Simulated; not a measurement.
# SrHfO3, r2SCAN: a self-consistent calculation at fixed positions

Program: an electronic-structure code (development build), plane waves with its own PAW datasets. The cell is a known structure type with other elements put in, at an estimated volume, with no exact symmetry. It was generated, and needn't be a real material.

## Input

Lengths are in Å, energies in eV and positions fractional. Keys for the starting density, mixing and convergence are left out.

```yaml
crystal:
  lattice:
    - [3.99291972, 0.0039624, 0.07091674]
    - [0.0039624, 4.00828872, -0.03880223]
    - [0.07091674, -0.03880223, 3.99137906]
  atoms:
    - { symbol: Sr, position: [0.9776, 0.022712, 0.93113] }
    - { symbol: Hf, position: [0.535847, 0.470028, 0.475122] }
    - { symbol: O, position: [0.484202, 0.480482, 0.013756] }
    - { symbol: O, position: [0.031447, 0.499963, 0.500935] }
    - { symbol: O, position: [0.469314, 0.01722, 0.51267] }
kpoints:
  mp_grid: { grid: [5, 5, 5], shift: [0.5, 0.5, 0.0] }
magnetization:
  spin_polarized: false
scf:
  occupations: { method: fermi_dirac, width: 0.0165 }
  lower_state_search: "off"
hamiltonian:
  pseudopotentials: { kind: paw }
  xc: r2scan
basis:
  ecutwfc: 500
```

## Result

- Free energy: -21002.9147 eV per cell, -4200.5829 eV per atom (its zero depends on the PAW datasets)
- Energy extrapolated to zero smearing: -21002.9147 eV per cell
- Valence electrons: 54
- k-points at the start of the run: 63
- Spin: not polarised

Electrons near each atom are the smooth valence density's integral over a sphere (radii in Å: Sr 1.40, Hf 1.40, O 0.95). The spheres may overlap, only waves up to 11 Å⁻¹ are summed, and the values aren't ionic charges.

| Atom | Electrons |
|---|---|
| Sr 1 | 8.06 |
| Hf 2 | 25.24 |
| O 3 | 5.89 |
| O 4 | 5.86 |
| O 5 | 5.90 |

Long-wave Fourier components of the smooth valence density, as the integral over the cell of the density times exp(-iG·r), in electrons:

| h k l | d, Å | Re | Im |
|---|---|---|---|
| 0 1 0 | 4.008 | -19.1 | -5.90 |
| 1 0 0 | 3.991 | -18.9 | 2.81 |
| 0 0 1 | 3.989 | -19.6 | -0.55 |
| 1 0 1 | 2.873 | 16.2 | 2.58 |
| 0 1 -1 | 2.855 | 16.2 | -2.62 |
| 1 1 0 | 2.832 | 16.6 | 0.83 |
| 1 -1 0 | 2.824 | 15.3 | -6.10 |
| 0 1 1 | 2.800 | 15.4 | 7.49 |
| 1 0 -1 | 2.772 | 15.0 | -6.20 |
| 1 -1 1 | 2.349 | -0.43 | 5.47 |
| 1 1 1 | 2.321 | -0.29 | -0.60 |
| 1 1 -1 | 2.296 | -0.34 | 2.44 |
| 1 -1 -1 | 2.264 | 1.72 | 8.01 |
| 0 2 0 | 2.004 | 22.8 | 3.91 |

This state isn't known to be the ground state.
